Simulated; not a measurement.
# TiO3La, PBE +U: a self-consistent calculation at fixed positions

Program: an electronic-structure code (development build), plane waves with its own PAW datasets. The cell is a known structure type with other elements put in, at an estimated volume. It was generated, and needn't be a real material.

## Input

Lengths are in Å, energies in eV and positions fractional. Keys for the starting density, mixing and convergence are left out.

```yaml
crystal:
  lattice:
    - [4.03486313, 0.0, 0.0]
    - [0.0, 4.03486313, 0.0]
    - [0.0, 0.0, 4.03486313]
  atoms:
    - { symbol: Ti, position: [0.0, 0.0, 0.0], spin: 1.0 }
    - { symbol: O, position: [0.5, 0.0, 0.0] }
    - { symbol: O, position: [0.0, 0.5, 0.0] }
    - { symbol: O, position: [0.0, 0.0, 0.5] }
    - { symbol: La, position: [0.5, 0.5, 0.5] }
kpoints:
  mp_grid: { grid: [5, 5, 5], shift: [0.0, 0.0, 0.0] }
magnetization:
  spin_polarized: true
scf:
  occupations: { method: fermi_dirac, width: 0.0671 }
hamiltonian:
  pseudopotentials: { kind: paw }
  xc: pbe
  hubbard:
    projectors: all-electron-ortho-atomic
    sites: [{ species: Ti, l: d, u_eff: 3.64 }]
basis:
  ecutwfc: 420
```

## Result

- Free energy: -10457.3535 eV per cell, -2091.4707 eV per atom (its zero depends on the PAW datasets)
- Energy extrapolated to zero smearing: -10457.3483 eV per cell
- Valence electrons: 41
- k-points at the start of the run: 63 (the crystal's symmetry wasn't imposed)
- Spin: collinear
- Total spin moment of the cell: about 1.0 μB

Electrons near each atom are the smooth valence density's integral over a sphere (radii in Å: Ti 1.40, O 0.95, La 1.40). The spheres may overlap, only waves up to 11 Å⁻¹ are summed, and the values aren't ionic charges. The spin moments are the program's own, from other spheres that don't overlap.

| Atom | Electrons | Spin moment, μB |
|---|---|---|
| Ti 1 | 11.67 | 0.64 |
| O 2 | 5.71 | 0.00 |
| O 3 | 5.71 | 0.00 |
| O 4 | 5.71 | 0.00 |
| La 5 | 8.05 | 0.06 |

Eigenvalues of the Hubbard occupation matrices (spin up; spin down):

- Ti 1 3d: 0.12 0.12 0.23 0.23 0.91; 0.08 0.10 0.10 0.22 0.22

Long-wave Fourier components of the smooth valence density, as the integral over the cell of the density times exp(-iG·r), in electrons:

| h k l | d, Å | Re | Im |
|---|---|---|---|
| 0 0 1 | 4.035 | 8.03 | 0.00 |
| 0 1 0 | 4.035 | 8.03 | 0.00 |
| 1 0 0 | 4.035 | 8.03 | 0.00 |
| 0 1 1 | 2.853 | 6.14 | 0.00 |
| 0 1 -1 | 2.853 | 6.28 | 0.00 |
| 1 0 1 | 2.853 | 6.14 | 0.00 |
| 1 0 -1 | 2.853 | 6.28 | 0.00 |
| 1 1 0 | 2.853 | 6.14 | 0.00 |
| 1 -1 0 | 2.853 | 6.28 | 0.00 |
| 1 1 1 | 2.329 | -7.72 | 0.00 |
| 1 1 -1 | 2.329 | -7.57 | 0.00 |
| 1 -1 1 | 2.329 | -7.57 | 0.00 |
| 1 -1 -1 | 2.329 | -7.57 | 0.00 |
| 0 0 2 | 2.017 | 15.6 | 0.00 |

This state isn't known to be the ground state.
